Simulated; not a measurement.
# In2Na2, PBE: a self-consistent calculation at fixed positions

Program: an electronic-structure code (development build), plane waves with its own PAW datasets. The cell matches entry 1538895 of the Crystallography Open Database, at 0.994 times its volume per atom.

## Input

Lengths are in Å, energies in eV and positions fractional. Keys for the starting density, mixing and convergence are left out.

```yaml
crystal:
  lattice:
    - [0.0, 3.659194, 3.659194]
    - [3.659194, 0.0, 3.659194]
    - [3.659194, 3.659194, 0.0]
  atoms:
    - { symbol: In, position: [0.0, 0.0, 0.0] }
    - { symbol: In, position: [0.25, 0.25, 0.25] }
    - { symbol: Na, position: [0.5, 0.5, 0.5] }
    - { symbol: Na, position: [0.75, 0.75, 0.75] }
kpoints:
  mp_grid: { grid: [4, 4, 4], shift: [0.0, 0.0, 0.0] }
magnetization:
  spin_polarized: false
scf:
  occupations: { method: fermi_dirac }
  lower_state_search: "off"
hamiltonian:
  pseudopotentials: { kind: paw }
  xc: pbe
basis:
  ecutwfc: 420
```

## Result

- Free energy: -14168.8893 eV per cell, -3542.2223 eV per atom (its zero depends on the PAW datasets)
- Energy extrapolated to zero smearing: -14168.8503 eV per cell
- Valence electrons: 44
- k-points at the start of the run: 8
- Spin: not polarised

Electrons near each atom are the smooth valence density's integral over a sphere (radii in Å: In 1.40, Na 1.40). The spheres may overlap, only waves up to 11 Å⁻¹ are summed, and the values aren't ionic charges.

| Atom | Electrons |
|---|---|
| In 1 | 11.44 |
| In 2 | 11.44 |
| Na 3 | 8.30 |
| Na 4 | 8.30 |

Long-wave Fourier components of the smooth valence density, as its integral over the cell times exp(-iG·r), in electrons:

| h k l | d, Å | Re | Im |
|---|---|---|---|
| 0 0 1 | 4.225 | 2.21 | -2.21 |
| 0 1 0 | 4.225 | 2.21 | -2.21 |
| 1 0 0 | 4.225 | 2.21 | -2.21 |
| 1 1 1 | 4.225 | 2.21 | 2.21 |
| 0 1 -1 | 2.587 | 25.4 | 0.00 |
| 1 0 -1 | 2.587 | 25.4 | 0.00 |
| 1 1 2 | 2.587 | 25.4 | 0.00 |
| 1 2 1 | 2.587 | 25.4 | 0.00 |
| 1 -1 0 | 2.587 | 25.4 | 0.00 |
| 2 1 1 | 2.587 | 25.4 | 0.00 |
| 0 1 2 | 2.207 | -0.34 | -0.34 |
| 0 2 1 | 2.207 | -0.34 | -0.34 |
| 1 0 2 | 2.207 | -0.34 | -0.34 |
| 1 1 -1 | 2.207 | -0.34 | 0.34 |

This state isn't known to be the ground state.
